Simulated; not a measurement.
# Cu6S8P2, revPBE: a self-consistent calculation at fixed positions

Program: an electronic-structure code (development build), plane waves with its own PAW datasets. The cell matches entry 1536131 of the Crystallography Open Database, at 1.016 times its volume per atom.

## Input

Lengths are in Å, energies in eV and positions fractional. Keys for the starting density, mixing and convergence are left out.

```yaml
crystal:
  lattice:
    - [6.49434613, 0.0, 0.0]
    - [0.0, 7.46950337, 0.0]
    - [0.0, 0.0, 6.21285745]
  atoms:
    - { symbol: Cu, position: [0.165, 0.0, 0.5] }
    - { symbol: Cu, position: [0.835, 0.5, 0.0] }
    - { symbol: S, position: [0.33, 0.255, 0.367] }
    - { symbol: S, position: [0.67, 0.245, 0.867] }
    - { symbol: S, position: [0.67, 0.755, 0.867] }
    - { symbol: S, position: [0.33, 0.745, 0.367] }
    - { symbol: P, position: [0.82, 0.0, 0.0] }
    - { symbol: P, position: [0.18, 0.5, 0.5] }
    - { symbol: Cu, position: [0.333, 0.245, 0.99] }
    - { symbol: Cu, position: [0.667, 0.255, 0.49] }
    - { symbol: Cu, position: [0.667, 0.745, 0.49] }
    - { symbol: Cu, position: [0.333, 0.755, 0.99] }
    - { symbol: S, position: [0.83, 0.0, 0.36] }
    - { symbol: S, position: [0.17, 0.5, 0.86] }
    - { symbol: S, position: [0.14, 0.0, 0.875] }
    - { symbol: S, position: [0.86, 0.5, 0.375] }
kpoints:
  mp_grid: { grid: [3, 3, 3], shift: [0.5, 0.5, 0.5] }
magnetization:
  spin_polarized: false
scf:
  occupations: { method: fermi_dirac }
  lower_state_search: "off"
hamiltonian:
  pseudopotentials: { kind: paw }
  xc: revpbe
basis:
  ecutwfc: 420
```

## Result

- Free energy: -48529.3552 eV per cell, -3033.0847 eV per atom (its zero depends on the PAW datasets)
- Energy extrapolated to zero smearing: -48529.3413 eV per cell
- Valence electrons: 172
- k-points at the start of the run: 8
- Spin: not polarised

Electrons near each atom are the smooth valence density's integral over a sphere (radii in Å: Cu 1.40, S 1.32, P 1.39). The spheres may overlap, only waves up to 11 Å⁻¹ are summed, and the values aren't ionic charges.

| Atom | Electrons |
|---|---|
| Cu 1 | 18.66 |
| Cu 2 | 18.66 |
| S 3 | 5.42 |
| S 4 | 5.42 |
| S 5 | 5.42 |
| S 6 | 5.42 |
| P 7 | 4.74 |
| P 8 | 4.74 |
| Cu 9 | 18.68 |
| Cu 10 | 18.68 |
| Cu 11 | 18.68 |
| Cu 12 | 18.68 |
| S 13 | 5.43 |
| S 14 | 5.43 |
| S 15 | 5.45 |
| S 16 | 5.45 |

Long-wave Fourier components of the smooth valence density, as its integral over the cell times exp(-iG·r), in electrons:

| h k l | d, Å | Re | Im |
|---|---|---|---|
| 1 0 0 | 6.494 | -12.4 | 0.00 |
| 1 1 0 | 4.901 | 0.00 | -23.9 |
| 1 -1 0 | 4.901 | 0.00 | -23.9 |
| 0 1 1 | 4.777 | -24.4 | 0.00 |
| 0 1 -1 | 4.777 | -24.4 | 0.00 |
| 1 0 1 | 4.489 | 3.03 | -23.1 |
| 1 0 -1 | 4.489 | -3.03 | -23.1 |
| 1 1 1 | 3.848 | -14.2 | 0.28 |
| 1 1 -1 | 3.848 | -14.2 | -0.28 |
| 1 -1 1 | 3.848 | -14.2 | 0.28 |
| 1 -1 -1 | 3.848 | -14.2 | -0.28 |
| 0 2 0 | 3.735 | -26.9 | 0.00 |
| 2 0 0 | 3.247 | -57.7 | 0.00 |
| 1 2 0 | 3.238 | 59.0 | 0.00 |

This state isn't known to be the ground state.
